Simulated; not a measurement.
# Ca2Sn6, r2SCAN: a self-consistent calculation at fixed positions

Program: an electronic-structure code (development build), plane waves with its own PAW datasets. The cell is strained, with displaced atoms. It was generated, and needn't be a real material.

## Input

Lengths are in Å, energies in eV and positions fractional. Keys for the starting density, mixing and convergence are left out.

```yaml
crystal:
  lattice:
    - [9.66276, -0.011717, 0.000847]
    - [-0.005859, 4.864973, 0.00472]
    - [0.000424, 0.00472, 4.818557]
  atoms:
    - { symbol: Ca, position: [0.004517, 0.009573, 0.982218] }
    - { symbol: Ca, position: [0.513117, 0.979909, 0.959059] }
    - { symbol: Sn, position: [0.980244, 0.54332, 0.492535] }
    - { symbol: Sn, position: [0.505076, 0.474893, 0.485758] }
    - { symbol: Sn, position: [0.265047, 0.971156, 0.485746] }
    - { symbol: Sn, position: [0.76121, 0.007029, 0.495358] }
    - { symbol: Sn, position: [0.27929, 0.488113, 0.982164] }
    - { symbol: Sn, position: [0.773991, 0.415977, 0.939785] }
kpoints:
  mp_grid: { grid: [2, 4, 4], shift: [0.0, 0.0, 0.0] }
magnetization:
  spin_polarized: false
scf:
  occupations: { method: fermi_dirac }
  lower_state_search: "off"
hamiltonian:
  pseudopotentials: { kind: paw }
  xc: r2scan
basis:
  ecutwfc: 500
```

## Result

- Free energy: -39877.3130 eV per cell, -4984.6641 eV per atom (its zero depends on the PAW datasets)
- Energy extrapolated to zero smearing: -39877.2378 eV per cell
- Valence electrons: 104
- k-points at the start of the run: 20
- Spin: not polarised

Electrons near each atom are the smooth valence density's integral over a sphere (radii in Å: Ca 1.40, Sn 1.40). The spheres may overlap, only waves up to 11 Å⁻¹ are summed, and the values aren't ionic charges.

| Atom | Electrons |
|---|---|
| Ca 1 | 8.41 |
| Ca 2 | 8.41 |
| Sn 3 | 12.19 |
| Sn 4 | 12.15 |
| Sn 5 | 12.13 |
| Sn 6 | 12.22 |
| Sn 7 | 12.14 |
| Sn 8 | 12.24 |

Long-wave Fourier components of the smooth valence density, as the integral over the cell of the density times exp(-iG·r), in electrons:

| h k l | d, Å | Re | Im |
|---|---|---|---|
| 1 0 0 | 9.663 | -0.82 | 2.63 |
| 0 1 0 | 4.865 | -5.17 | -3.17 |
| 2 0 0 | 4.831 | -5.90 | 11.2 |
| 0 0 1 | 4.819 | -7.99 | 5.26 |
| 1 -1 0 | 4.349 | -5.73 | -1.93 |
| 1 1 0 | 4.341 | 7.11 | 2.54 |
| 1 0 1 | 4.312 | -3.27 | -2.08 |
| 1 0 -1 | 4.312 | 3.37 | -1.77 |
| 2 -1 0 | 3.432 | -7.88 | -10.6 |
| 0 1 1 | 3.427 | -2.90 | -8.32 |
| 2 1 0 | 3.424 | -6.33 | -0.39 |
| 0 1 -1 | 3.420 | -6.36 | -5.30 |
| 2 0 1 | 3.412 | -5.31 | -2.21 |
| 2 0 -1 | 3.411 | -3.68 | 1.91 |

This state isn't known to be the ground state.
